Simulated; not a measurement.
# MgCl2, a composed functional: a self-consistent calculation at fixed positions

Program: an electronic-structure code (development build), plane waves with its own PAW datasets. The cell is a known structure type with other elements put in, then strained and with its atoms displaced. It was generated, and needn't be a real material.

## Input

Lengths are in Å, energies in eV and positions fractional. Keys for the starting density, mixing and convergence are left out.

```yaml
crystal:
  lattice:
    - [3.785639, -0.092066, 0.018949]
    - [-1.972551, 3.377916, 0.092232]
    - [0.031135, 0.192961, 5.578722]
  atoms:
    - { symbol: Mg, position: [0.995339, 0.996543, 0.983032] }
    - { symbol: Cl, position: [0.355675, 0.666215, 0.254464] }
    - { symbol: Cl, position: [0.682735, 0.33888, 0.733309] }
kpoints:
  mp_grid: { grid: [4, 4, 2], shift: [0, 0, 0] }
magnetization:
  spin_polarized: false
scf:
  occupations: { method: gaussian, width: 0.149 }
hamiltonian:
  pseudopotentials: { kind: paw }
  xc:
    exchange: pbe
    correlation: pbe
    exx: { coeff: 0.231, omega: 0.109 }
basis:
  ecutwfc: 420
```

## Result

The hybrid ran on the mesh above. Its free energy and density were then corrected to a 6×5×3 mesh, by adding the change that a PBE run showed between the two meshes.

- Free energy: -4089.8321 eV per cell, -1363.2774 eV per atom (its zero depends on the PAW datasets)
- Valence electrons: 24
- k-points at the start of the run: 20
- Spin: not polarised

Electrons near each atom are the smooth valence density's integral over a sphere (radii in Å: Mg 1.40, Cl 1.28). The spheres may overlap, only waves up to 11 Å⁻¹ are summed, and the values aren't ionic charges.

| Atom | Electrons |
|---|---|
| Mg 1 | 8.76 |
| Cl 2 | 6.23 |
| Cl 3 | 6.25 |

Long-wave Fourier components of the smooth valence density, as its integral over the cell times exp(-iG·r), in electrons:

| h k l | d, Å | Re | Im |
|---|---|---|---|
| 0 0 1 | 5.570 | 7.76 | 0.85 |
| 1 -1 0 | 3.358 | 3.52 | 0.46 |
| 0 1 0 | 3.323 | 3.15 | 0.23 |
| 1 0 0 | 3.220 | 3.17 | 0.71 |
| 0 1 1 | 2.940 | 13.0 | 1.03 |
| 1 -1 -1 | 2.904 | 1.15 | 0.16 |
| 1 -1 1 | 2.849 | 12.8 | 0.39 |
| 1 0 1 | 2.841 | 1.46 | 1.40 |
| 0 0 2 | 2.785 | 0.47 | 0.98 |
| 0 1 -1 | 2.775 | 1.58 | -0.29 |
| 1 0 -1 | 2.738 | 12.0 | -1.37 |
| 0 1 2 | 2.207 | 7.60 | 1.54 |
| 1 -1 -2 | 2.167 | 7.84 | -1.58 |
| 1 0 2 | 2.152 | 7.96 | 1.37 |

This state isn't known to be the ground state.
